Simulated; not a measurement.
# Sb, a composed functional: a self-consistent calculation at fixed positions

Program: an electronic-structure code (development build), plane waves with its own PAW datasets. The cell is a known structure type with other elements put in, at an estimated volume. It was generated, and needn't be a real material.

## Input

Lengths are in Å, energies in eV and positions fractional. Keys for the starting density, mixing and convergence are left out.

```yaml
crystal:
  lattice:
    - [0.0, 2.368885, 2.368885]
    - [2.368885, 0.0, 2.368885]
    - [2.368885, 2.368885, 0.0]
  atoms:
    - { symbol: Sb, position: [0.0, 0.0, 0.0] }
kpoints:
  mp_grid: { grid: [4, 4, 4], shift: [0, 0, 0] }
magnetization:
  spin_polarized: false
scf:
  occupations: { method: fermi_dirac }
hamiltonian:
  pseudopotentials: { kind: paw }
  xc:
    exchange: pbe
    correlation: pbe
    exx: { coeff: 0.158, omega: 0.312 }
basis:
  ecutwfc: 420
```

## Result

The hybrid ran on the mesh above. Its free energy and density were then corrected to a 7×7×7 mesh, by adding the change that a PBE run showed between the two meshes.

- Free energy: -6486.8069 eV per cell, -6486.8069 eV per atom (its zero depends on the PAW datasets)
- Valence electrons: 15
- k-points at the start of the run: 8
- Spin: not polarised

Electrons near each atom are the smooth valence density's integral over a sphere (radii in Å: Sb 1.40). The spheres may overlap, only waves up to 11 Å⁻¹ are summed, and the values aren't ionic charges.

| Atom | Electrons |
|---|---|
| Sb 1 | 12.93 |

Long-wave Fourier components of the smooth valence density, as its integral over the cell times exp(-iG·r), in electrons:

| h k l | d, Å | Re | Im |
|---|---|---|---|
| 0 0 1 | 2.735 | 8.12 | 0.00 |
| 0 1 0 | 2.735 | 8.12 | 0.00 |
| 1 0 0 | 2.735 | 8.12 | 0.00 |
| 1 1 1 | 2.735 | 8.12 | 0.00 |
| 0 1 1 | 2.369 | 7.06 | 0.00 |
| 1 0 1 | 2.369 | 7.06 | 0.00 |
| 1 1 0 | 2.369 | 7.06 | 0.00 |
| 1 2 1 | 1.675 | 4.67 | 0.00 |
| 2 1 1 | 1.675 | 4.67 | 0.00 |
| 0 1 -1 | 1.675 | 4.67 | 0.00 |
| 1 0 -1 | 1.675 | 4.67 | 0.00 |
| 1 1 2 | 1.675 | 4.67 | 0.00 |
| 1 -1 0 | 1.675 | 4.67 | 0.00 |
| 0 1 2 | 1.429 | 3.63 | 0.00 |

This state isn't known to be the ground state.
